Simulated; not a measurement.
# Li2PbSiS4, a composed functional: a self-consistent calculation at fixed positions

Program: an electronic-structure code (development build), plane waves with its own PAW datasets. The cell is strained, with displaced atoms. It was generated, and needn't be a real material.

## Input

Lengths are in Å, energies in eV and positions fractional. Keys for the starting density, mixing and convergence are left out.

```yaml
crystal:
  lattice:
    - [-3.228169, 3.250505, 3.834439]
    - [3.330128, -3.290623, 3.953156]
    - [3.158786, 3.22124, -3.867961]
  atoms:
    - { symbol: Li, position: [0.740712, 0.24049, 0.486149] }
    - { symbol: Li, position: [0.248875, 0.755232, 0.507118] }
    - { symbol: Pb, position: [0.508871, 0.504427, 0.994213] }
    - { symbol: Si, position: [0.999639, 0.011582, 0.002575] }
    - { symbol: S, position: [0.343912, 0.343192, 0.38018] }
    - { symbol: S, position: [0.633804, 0.018864, 0.987532] }
    - { symbol: S, position: [0.972791, 0.962614, 0.631845] }
    - { symbol: S, position: [0.049049, 0.647859, 0.996917] }
kpoints:
  mp_grid: { grid: [2, 2, 3], shift: [0, 0, 0] }
magnetization:
  spin_polarized: false
scf:
  occupations: { method: fermi_dirac }
hamiltonian:
  pseudopotentials: { kind: paw }
  xc: { exchange: pbe, correlation: pbe, exx: { coeff: 0.44 } }
basis:
  ecutwfc: 420
```

## Result

The hybrid ran on the mesh above. Its free energy and density were then corrected to a 4×4×4 mesh, by adding the change that a PBE run showed between the two meshes.

- Free energy: -16575.6287 eV per cell, -2071.9536 eV per atom (its zero depends on the PAW datasets)
- Valence electrons: 48
- k-points at the start of the run: 8
- Spin: not polarised

Electrons near each atom are the smooth valence density's integral over a sphere (radii in Å: Li 1.40, Pb 1.40, Si 1.40, S 1.32). The spheres may overlap, only waves up to 11 Å⁻¹ are summed, and the values aren't ionic charges.

| Atom | Electrons |
|---|---|
| Li 1 | 2.77 |
| Li 2 | 2.86 |
| Pb 3 | 11.71 |
| Si 4 | 4.08 |
| S 5 | 5.50 |
| S 6 | 5.46 |
| S 7 | 5.55 |
| S 8 | 5.38 |

Long-wave Fourier components of the smooth valence density, as its integral over the cell times exp(-iG·r), in electrons:

| h k l | d, Å | Re | Im |
|---|---|---|---|
| 0 1 0 | 5.048 | -4.36 | 0.52 |
| 0 1 -1 | 5.001 | -4.14 | 0.42 |
| 1 0 0 | 4.952 | -5.10 | -0.42 |
| 1 0 -1 | 4.921 | -4.87 | 0.35 |
| 1 -1 0 | 4.630 | 9.72 | -0.17 |
| 0 0 1 | 4.533 | 10.3 | 0.89 |
| 1 1 -1 | 3.893 | 0.96 | -1.56 |
| 1 -1 -1 | 3.243 | 3.98 | 0.00 |
| 1 -1 1 | 3.235 | 4.03 | 0.60 |
| 0 2 -1 | 3.018 | 12.3 | -9.41 |
| 1 1 0 | 2.970 | 11.0 | 7.60 |
| 2 0 -1 | 2.943 | 11.5 | -9.83 |
| 1 1 -2 | 2.937 | 11.0 | 7.03 |
| 1 -2 0 | 2.763 | -7.23 | 5.06 |

This state isn't known to be the ground state.
